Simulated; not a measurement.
# Cl2B2N2H10, PBE: a self-consistent calculation at fixed positions

Program: an electronic-structure code (development build), plane waves with its own PAW datasets. The cell is strained, with displaced atoms. It was generated, and needn't be a real material.

## Input

Lengths are in Å, energies in eV and positions fractional. Keys for the starting density, mixing and convergence are left out.

```yaml
crystal:
  lattice:
    - [3.30768, 2.944286, 0.011695]
    - [3.271301, -2.903117, 0.056179]
    - [-0.083958, 0.062271, -8.185127]
  atoms:
    - { symbol: Cl, position: [0.650836, 0.344744, 0.159828] }
    - { symbol: Cl, position: [0.348676, 0.6799, 0.660423] }
    - { symbol: B, position: [0.847844, 0.139635, 0.970586] }
    - { symbol: B, position: [0.156469, 0.859597, 0.47509] }
    - { symbol: "N", position: [0.092339, 0.893046, 0.050003] }
    - { symbol: "N", position: [0.901779, 0.101175, 0.552712] }
    - { symbol: H, position: [0.954065, 0.332127, 0.916804] }
    - { symbol: H, position: [0.022998, 0.677329, 0.408255] }
    - { symbol: H, position: [0.685243, 0.030047, 0.898192] }
    - { symbol: H, position: [0.305868, 0.97084, 0.418632] }
    - { symbol: H, position: [0.218355, 0.776462, 0.949045] }
    - { symbol: H, position: [0.787791, 0.204468, 0.454939] }
    - { symbol: H, position: [0.016697, 0.760603, 0.122691] }
    - { symbol: H, position: [0.987847, 0.266196, 0.624545] }
    - { symbol: H, position: [0.25494, 0.983084, 0.116658] }
    - { symbol: H, position: [0.731403, 0.032382, 0.625047] }
kpoints:
  mp_grid: { grid: [4, 4, 3], shift: [0.0, 0.5, 0.5] }
magnetization:
  spin_polarized: false
scf:
  occupations: { method: fermi_dirac }
  lower_state_search: "off"
hamiltonian:
  pseudopotentials: { kind: paw }
  xc: pbe
basis:
  ecutwfc: 420
```

## Result

- Free energy: -3403.3781 eV per cell, -212.7111 eV per atom (its zero depends on the PAW datasets)
- Energy extrapolated to zero smearing: -3403.3781 eV per cell
- Valence electrons: 40
- k-points at the start of the run: 24
- Spin: not polarised

Electrons near each atom are the smooth valence density's integral over a sphere (radii in Å: Cl 1.28, B 1.15, N 1.02, H 0.66). The spheres may overlap, only waves up to 11 Å⁻¹ are summed, and the values aren't ionic charges.

| Atom | Electrons |
|---|---|
| Cl 1 | 6.30 |
| Cl 2 | 6.33 |
| B 3 | 3.84 |
| B 4 | 3.96 |
| N 5 | 5.65 |
| N 6 | 5.58 |
| H 7 | 0.88 |
| H 8 | 0.83 |
| H 9 | 0.91 |
| H 10 | 1.00 |
| H 11 | 0.83 |
| H 12 | 0.93 |
| H 13 | 1.13 |
| H 14 | 0.94 |
| H 15 | 0.97 |
| H 16 | 0.91 |

Long-wave Fourier components of the smooth valence density, as its integral over the cell times exp(-iG·r), in electrons:

| h k l | d, Å | Re | Im |
|---|---|---|---|
| 0 0 1 | 8.183 | 0.02 | 0.28 |
| 1 0 0 | 4.398 | 5.96 | 0.16 |
| 0 1 0 | 4.343 | 6.76 | 0.47 |
| 0 0 2 | 4.091 | 8.68 | -11.3 |
| 1 0 -1 | 3.877 | -2.62 | 2.22 |
| 0 1 -1 | 3.876 | 2.63 | -2.42 |
| 1 0 1 | 3.870 | 2.85 | 2.08 |
| 0 1 1 | 3.797 | -3.51 | -1.07 |
| 1 1 0 | 3.289 | 18.8 | -0.35 |
| 1 1 -1 | 3.074 | -0.55 | 0.99 |
| 1 1 1 | 3.030 | 0.79 | 1.00 |
| 0 1 -2 | 3.016 | 7.83 | -0.36 |
| 1 0 -2 | 2.999 | 8.41 | -0.94 |
| 1 0 2 | 2.992 | 8.29 | 0.67 |

This state isn't known to be the ground state.
